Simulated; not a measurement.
# O6Ba2YRu, r2SCAN: a self-consistent calculation at fixed positions

Program: an electronic-structure code (development build), plane waves with its own PAW datasets. The cell is strained, with displaced atoms. It was generated, and needn't be a real material.

## Input

Lengths are in Å, energies in eV and positions fractional. Keys for the starting density, mixing and convergence are left out.

```yaml
crystal:
  lattice:
    - [-0.007977, 4.109729, 4.147217]
    - [4.144258, 0.007488, 4.131752]
    - [4.067108, 4.017114, 0.084638]
  atoms:
    - { symbol: O, position: [0.727048, 0.232209, 0.287729] }
    - { symbol: O, position: [0.26726, 0.702569, 0.287255] }
    - { symbol: O, position: [0.273377, 0.71884, 0.750516] }
    - { symbol: O, position: [0.726941, 0.263538, 0.731435] }
    - { symbol: O, position: [0.272617, 0.275605, 0.714501] }
    - { symbol: O, position: [0.742705, 0.695312, 0.292978] }
    - { symbol: Ba, position: [0.237919, 0.253742, 0.266323] }
    - { symbol: Ba, position: [0.772863, 0.71455, 0.80336] }
    - { symbol: "Y", position: [0.008495, 0.96057, 0.035372] }
    - { symbol: Ru, position: [0.508793, 0.491566, 0.485475] }
kpoints:
  mp_grid: { grid: [4, 4, 4], shift: [0.0, 0.0, 0.0] }
magnetization:
  spin_polarized: false
scf:
  occupations: { method: fermi_dirac }
  lower_state_search: "off"
hamiltonian:
  pseudopotentials: { kind: paw }
  xc: r2scan
basis:
  ecutwfc: 500
```

## Result

- Free energy: -25100.1721 eV per cell, -2510.0172 eV per atom (its zero depends on the PAW datasets)
- Energy extrapolated to zero smearing: -25100.0592 eV per cell
- Valence electrons: 83
- k-points at the start of the run: 36
- Spin: not polarised

Electrons near each atom are the smooth valence density's integral over a sphere (radii in Å: O 0.95, Ba 1.40, Y 1.40, Ru 1.40). The spheres may overlap, only waves up to 11 Å⁻¹ are summed, and the values aren't ionic charges.

| Atom | Electrons |
|---|---|
| O 1 | 5.79 |
| O 2 | 5.88 |
| O 3 | 5.73 |
| O 4 | 5.75 |
| O 5 | 5.77 |
| O 6 | 5.85 |
| Ba 7 | 7.41 |
| Ba 8 | 7.42 |
| Y 9 | 9.30 |
| Ru 10 | 16.82 |

Long-wave Fourier components of the smooth valence density, as its integral over the cell times exp(-iG·r), in electrons:

| h k l | d, Å | Re | Im |
|---|---|---|---|
| 1 0 0 | 4.766 | -7.40 | 0.25 |
| 1 1 1 | 4.753 | -8.41 | -1.19 |
| 0 1 0 | 4.741 | -11.7 | 0.51 |
| 0 0 1 | 4.623 | -9.28 | -2.67 |
| 0 1 1 | 4.109 | 18.4 | 4.03 |
| 1 1 0 | 4.096 | 18.8 | 3.10 |
| 1 0 1 | 4.058 | 19.1 | -0.49 |
| 1 2 1 | 2.926 | 12.3 | 1.03 |
| 2 1 1 | 2.919 | 12.0 | -1.50 |
| 1 -1 0 | 2.918 | 11.8 | -2.48 |
| 1 0 -1 | 2.876 | 12.0 | 0.56 |
| 1 1 2 | 2.857 | 10.9 | -1.16 |
| 0 1 -1 | 2.848 | 11.7 | 3.93 |
| 0 2 1 | 2.495 | -5.14 | -0.68 |

This state isn't known to be the ground state.
